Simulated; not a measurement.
# Sc2Al2O2C2, PBE: a self-consistent calculation at fixed positions

Program: an electronic-structure code (development build), plane waves with its own PAW datasets. The cell is strained, with displaced atoms. It was generated, and needn't be a real material.

## Input

Lengths are in Å, energies in eV and positions fractional. Keys for the starting density, mixing and convergence are left out.

```yaml
crystal:
  lattice:
    - [1.669988, 2.74535, 0.023155]
    - [-1.580091, 2.693448, -0.009517]
    - [0.070644, -1.788684, 10.000424]
  atoms:
    - { symbol: Sc, position: [0.986389, 0.977521, 0.981094] }
    - { symbol: Sc, position: [0.466315, 0.562663, 0.492465] }
    - { symbol: Al, position: [0.76772, 0.788929, 0.229611] }
    - { symbol: Al, position: [0.203272, 0.280905, 0.784403] }
    - { symbol: O, position: [0.168772, 0.255381, 0.607601] }
    - { symbol: O, position: [0.85238, 0.803708, 0.399476] }
    - { symbol: C, position: [0.684812, 0.583297, 0.862156] }
    - { symbol: C, position: [0.369866, 0.358119, 0.159043] }
kpoints:
  mp_grid: { grid: [6, 7, 2], shift: [0.0, 0.5, 0.0] }
magnetization:
  spin_polarized: false
scf:
  occupations: { method: cold, width: 0.1522 }
  lower_state_search: "off"
hamiltonian:
  pseudopotentials: { kind: paw }
  xc: pbe
basis:
  ecutwfc: 420
```

## Result

- Free energy: -6989.1370 eV per cell, -873.6421 eV per atom (its zero depends on the PAW datasets)
- Energy extrapolated to zero smearing: -6989.1347 eV per cell
- Valence electrons: 48
- k-points at the start of the run: 44
- Spin: not polarised

Electrons near each atom are the smooth valence density's integral over a sphere (radii in Å: Sc 1.40, Al 1.40, O 0.95, C 1.06). The spheres may overlap, only waves up to 11 Å⁻¹ are summed, and the values aren't ionic charges.

| Atom | Electrons |
|---|---|
| Sc 1 | 10.11 |
| Sc 2 | 10.18 |
| Al 3 | 3.77 |
| Al 4 | 3.63 |
| O 5 | 5.81 |
| O 6 | 5.91 |
| C 7 | 4.17 |
| C 8 | 3.94 |

Long-wave Fourier components of the smooth valence density, as its integral over the cell times exp(-iG·r), in electrons:

| h k l | d, Å | Re | Im |
|---|---|---|---|
| 0 0 1 | 10.003 | -3.75 | 0.57 |
| 0 0 2 | 5.002 | 14.8 | 3.21 |
| 0 0 3 | 3.334 | -2.74 | 2.46 |
| 1 0 0 | 2.822 | 2.55 | -0.51 |
| 1 0 -1 | 2.770 | 4.69 | 0.87 |
| 0 1 0 | 2.734 | -1.75 | 2.19 |
| 0 1 -1 | 2.712 | 4.73 | -1.11 |
| 1 1 -1 | 2.706 | -2.54 | 1.25 |
| 1 1 0 | 2.677 | 3.99 | 1.91 |
| 1 0 1 | 2.665 | 7.99 | 3.68 |
| 0 1 1 | 2.570 | 10.7 | -1.90 |
| 1 1 -2 | 2.552 | 10.9 | -2.86 |
| 1 0 -2 | 2.540 | 11.4 | -1.89 |
| 0 1 -2 | 2.514 | 11.6 | 2.11 |

This state isn't known to be the ground state.
